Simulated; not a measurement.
# Rb4P6, r2SCAN: a self-consistent calculation at fixed positions

Program: an electronic-structure code (development build), plane waves with its own PAW datasets. The cell is strained, with displaced atoms. It was generated, and needn't be a real material.

## Input

Lengths are in Å, energies in eV and positions fractional. Keys for the starting density, mixing and convergence are left out.

```yaml
crystal:
  lattice:
    - [-4.904448, 5.0e-05, 4.583373]
    - [4.904388, -0.000105, 4.583309]
    - [-0.000148, 7.441645, 4.583297]
  atoms:
    - { symbol: Rb, position: [0.732307, 0.278168, 0.000907] }
    - { symbol: Rb, position: [0.286606, 0.742561, 0.99477] }
    - { symbol: Rb, position: [0.813576, 0.226055, 0.487661] }
    - { symbol: Rb, position: [0.243146, 0.776811, 0.491958] }
    - { symbol: P, position: [0.129403, 0.153407, 0.147399] }
    - { symbol: P, position: [0.294537, 0.267115, 0.83483] }
    - { symbol: P, position: [0.842139, 0.836301, 0.876396] }
    - { symbol: P, position: [0.692665, 0.66923, 0.165239] }
    - { symbol: P, position: [0.861762, 0.864909, 0.318828] }
    - { symbol: P, position: [0.151389, 0.143112, 0.700782] }
kpoints:
  mp_grid: { grid: [3, 3, 3], shift: [0.0, 0.0, 0.0] }
magnetization:
  spin_polarized: false
scf:
  occupations: { method: fermi_dirac }
  lower_state_search: "off"
hamiltonian:
  pseudopotentials: { kind: paw }
  xc: r2scan
basis:
  ecutwfc: 500
```

## Result

- Free energy: -17671.3202 eV per cell, -1767.1320 eV per atom (its zero depends on the PAW datasets)
- Energy extrapolated to zero smearing: -17671.3141 eV per cell
- Valence electrons: 66
- k-points at the start of the run: 14
- Spin: not polarised

Electrons near each atom are the smooth valence density's integral over a sphere (radii in Å: Rb 1.40, P 1.39). The spheres may overlap, only waves up to 11 Å⁻¹ are summed, and the values aren't ionic charges.

| Atom | Electrons |
|---|---|
| Rb 1 | 7.48 |
| Rb 2 | 7.48 |
| Rb 3 | 7.48 |
| Rb 4 | 7.46 |
| P 5 | 4.54 |
| P 6 | 4.59 |
| P 7 | 4.52 |
| P 8 | 4.40 |
| P 9 | 4.40 |
| P 10 | 4.57 |

Long-wave Fourier components of the smooth valence density, as its integral over the cell times exp(-iG·r), in electrons:

| h k l | d, Å | Re | Im |
|---|---|---|---|
| 0 0 1 | 7.442 | 7.00 | -1.03 |
| 1 0 1 | 6.107 | 2.77 | 0.18 |
| 0 1 0 | 6.107 | 7.74 | -0.33 |
| 1 0 0 | 6.107 | 7.96 | -0.22 |
| 0 1 1 | 6.107 | 2.52 | 0.75 |
| 1 -1 0 | 4.904 | -3.56 | 1.12 |
| 1 1 1 | 4.583 | -5.63 | -2.40 |
| 1 -1 1 | 4.095 | 4.66 | -1.68 |
| 1 -1 -1 | 4.095 | 3.08 | -2.48 |
| 0 1 -1 | 3.987 | -7.84 | -0.51 |
| 1 0 2 | 3.986 | -4.21 | 1.36 |
| 1 0 -1 | 3.986 | -9.98 | 1.36 |
| 0 1 2 | 3.986 | -4.91 | 2.89 |
| 1 1 0 | 3.903 | 14.1 | -4.56 |

This state isn't known to be the ground state.
